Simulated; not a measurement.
# C8Sc6Rh2, PBE: a self-consistent calculation at fixed positions

Program: an electronic-structure code (development build), plane waves with its own PAW datasets. The cell is strained, with displaced atoms. It was generated, and needn't be a real material.

## Input

Lengths are in Å, energies in eV and positions fractional. Keys for the starting density, mixing and convergence are left out.

```yaml
crystal:
  lattice:
    - [5.627026, 0.052882, 0.001043]
    - [2.755652, -6.120409, -0.011704]
    - [1.557571, 0.003911, -5.392632]
  atoms:
    - { symbol: C, position: [0.294384, 0.268699, 0.938299] }
    - { symbol: C, position: [0.435613, 0.266151, 0.063623] }
    - { symbol: C, position: [0.736247, 0.736113, 0.065884] }
    - { symbol: C, position: [0.577965, 0.71928, 0.880312] }
    - { symbol: Sc, position: [0.312586, 0.37761, 0.492621] }
    - { symbol: Sc, position: [0.66364, 0.652454, 0.514319] }
    - { symbol: Sc, position: [0.737461, 0.98501, 0.772151] }
    - { symbol: Sc, position: [0.280871, 0.97939, 0.254895] }
    - { symbol: C, position: [0.060698, 0.742441, 0.44421] }
    - { symbol: C, position: [0.272761, 0.720545, 0.579838] }
    - { symbol: C, position: [0.965426, 0.252441, 0.584614] }
    - { symbol: C, position: [0.804591, 0.248755, 0.41613] }
    - { symbol: Rh, position: [0.240615, 0.023784, 0.729218] }
    - { symbol: Rh, position: [0.70671, 0.006316, 0.270377] }
    - { symbol: Sc, position: [0.172704, 0.624602, 0.011683] }
    - { symbol: Sc, position: [0.800015, 0.373472, 0.987393] }
kpoints:
  mp_grid: { grid: [4, 3, 4], shift: [0.0, 0.0, 0.5] }
magnetization:
  spin_polarized: false
scf:
  occupations: { method: cold, width: 0.062 }
  lower_state_search: "off"
hamiltonian:
  pseudopotentials: { kind: paw }
  xc: pbe
basis:
  ecutwfc: 420
```

## Result

- Free energy: -27631.8644 eV per cell, -1726.9915 eV per atom (its zero depends on the PAW datasets)
- Energy extrapolated to zero smearing: -27631.8644 eV per cell
- Valence electrons: 132
- k-points at the start of the run: 24
- Spin: not polarised

Electrons near each atom are the smooth valence density's integral over a sphere (radii in Å: C 1.06, Sc 1.40, Rh 1.40). The spheres may overlap, only waves up to 11 Å⁻¹ are summed, and the values aren't ionic charges.

| Atom | Electrons |
|---|---|
| C 1 | 4.59 |
| C 2 | 4.64 |
| C 3 | 4.00 |
| C 4 | 3.98 |
| Sc 5 | 9.86 |
| Sc 6 | 10.27 |
| Sc 7 | 10.00 |
| Sc 8 | 9.97 |
| C 9 | 3.91 |
| C 10 | 4.07 |
| C 11 | 4.12 |
| C 12 | 3.93 |
| Rh 13 | 16.70 |
| Rh 14 | 16.58 |
| Sc 15 | 9.90 |
| Sc 16 | 9.83 |

Long-wave Fourier components of the smooth valence density, as its integral over the cell times exp(-iG·r), in electrons:

| h k l | d, Å | Re | Im |
|---|---|---|---|
| 0 1 0 | 6.146 | 20.6 | 0.40 |
| 0 0 1 | 5.393 | -3.03 | 1.78 |
| 1 0 0 | 4.984 | -6.69 | -0.58 |
| 1 1 0 | 4.914 | -6.86 | -0.12 |
| 1 0 1 | 4.236 | 13.6 | 7.02 |
| 1 1 1 | 4.201 | 15.9 | 4.48 |
| 0 1 1 | 4.062 | -3.55 | -2.43 |
| 0 1 -1 | 4.046 | -4.47 | -0.58 |
| 1 -1 0 | 3.296 | -1.20 | 2.52 |
| 1 0 -1 | 3.269 | -7.26 | -0.57 |
| 1 1 -1 | 3.245 | -15.0 | 2.53 |
| 1 2 0 | 3.236 | -5.23 | -2.46 |
| 0 2 0 | 3.073 | 13.1 | -2.35 |
| 1 -1 1 | 3.046 | -7.16 | 4.55 |

This state isn't known to be the ground state.
